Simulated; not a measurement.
# Ir2O4, r2SCAN +U with spin-orbit coupling: a self-consistent calculation at fixed positions

Program: an electronic-structure code (development build), plane waves with its own PAW datasets. The cell is a known structure type with other elements put in, at an estimated volume. It was generated, and needn't be a real material.

## Input

Lengths are in Å, energies in eV and positions fractional. Keys for the starting density, mixing and convergence are left out.

```yaml
crystal:
  lattice:
    - [4.62537326, 0.0, 0.0]
    - [0.0, 4.62537326, 0.0]
    - [0.0, 0.0, 3.04049687]
  atoms:
    - { symbol: Ir, position: [0.0, 0.0, 0.0] }
    - { symbol: Ir, position: [0.5, 0.5, 0.5] }
    - { symbol: O, position: [0.304, 0.304, 0.0] }
    - { symbol: O, position: [0.696, 0.696, 0.0] }
    - { symbol: O, position: [0.804, 0.196, 0.5] }
    - { symbol: O, position: [0.196, 0.804, 0.5] }
kpoints:
  mp_grid: { grid: [4, 4, 6], shift: [0.0, 0.0, 0.5] }
magnetization:
  noncollinear: true
  spin_orbit: true
scf:
  occupations: { method: fermi_dirac }
hamiltonian:
  pseudopotentials: { kind: paw_fr }
  xc: r2scan
  hubbard:
    projectors: all-electron-ortho-atomic
    sites: [{ species: Ir, l: d, u_eff: 3.58 }]
basis:
  ecutwfc: 500
```

## Result

- Free energy: -26112.1431 eV per cell, -4352.0238 eV per atom (its zero depends on the PAW datasets)
- Energy extrapolated to zero smearing: -26112.0987 eV per cell
- Valence electrons: 58
- k-points at the start of the run: 18
- Spin: spinor wavefunctions, with every site's spin moment under 0.01 μB

Electrons near each atom are the smooth valence density's integral over a sphere (radii in Å: Ir 1.40, O 0.95). The spheres may overlap, only waves up to 11 Å⁻¹ are summed, and the values aren't ionic charges.

| Atom | Electrons |
|---|---|
| Ir 1 | 16.53 |
| Ir 2 | 16.53 |
| O 3 | 5.79 |
| O 4 | 5.79 |
| O 5 | 5.79 |
| O 6 | 5.79 |

Eigenvalues of the Hubbard occupation matrices (spin and orbital together):

- Ir 1 5d: 0.39 0.39 0.40 0.40 0.80 0.80 0.94 0.94 0.98 0.98
- Ir 2 5d: 0.39 0.39 0.40 0.40 0.80 0.80 0.94 0.94 0.98 0.98

Long-wave Fourier components of the smooth valence density, as its integral over the cell times exp(-iG·r), in electrons:

| h k l | d, Å | Re | Im |
|---|---|---|---|
| 1 1 0 | 3.271 | 23.1 | 0.00 |
| 1 -1 0 | 3.271 | 23.1 | 0.00 |
| 0 1 1 | 2.541 | 11.2 | 0.00 |
| 0 1 -1 | 2.541 | 11.2 | 0.00 |
| 1 0 1 | 2.541 | 11.2 | 0.00 |
| 1 0 -1 | 2.541 | 11.2 | 0.00 |
| 0 2 0 | 2.313 | 3.46 | 0.00 |
| 2 0 0 | 2.313 | 3.46 | 0.00 |
| 1 1 1 | 2.227 | -12.1 | 0.00 |
| 1 1 -1 | 2.227 | -12.1 | 0.00 |
| 1 -1 1 | 2.227 | 12.1 | 0.00 |
| 1 -1 -1 | 2.227 | 12.1 | 0.00 |
| 1 2 0 | 2.068 | 7.49 | 0.00 |
| 1 -2 0 | 2.068 | -7.49 | 0.00 |

A later search on this cell and these settings reached a state 7.3 meV per atom lower, so the state above isn't the ground state.
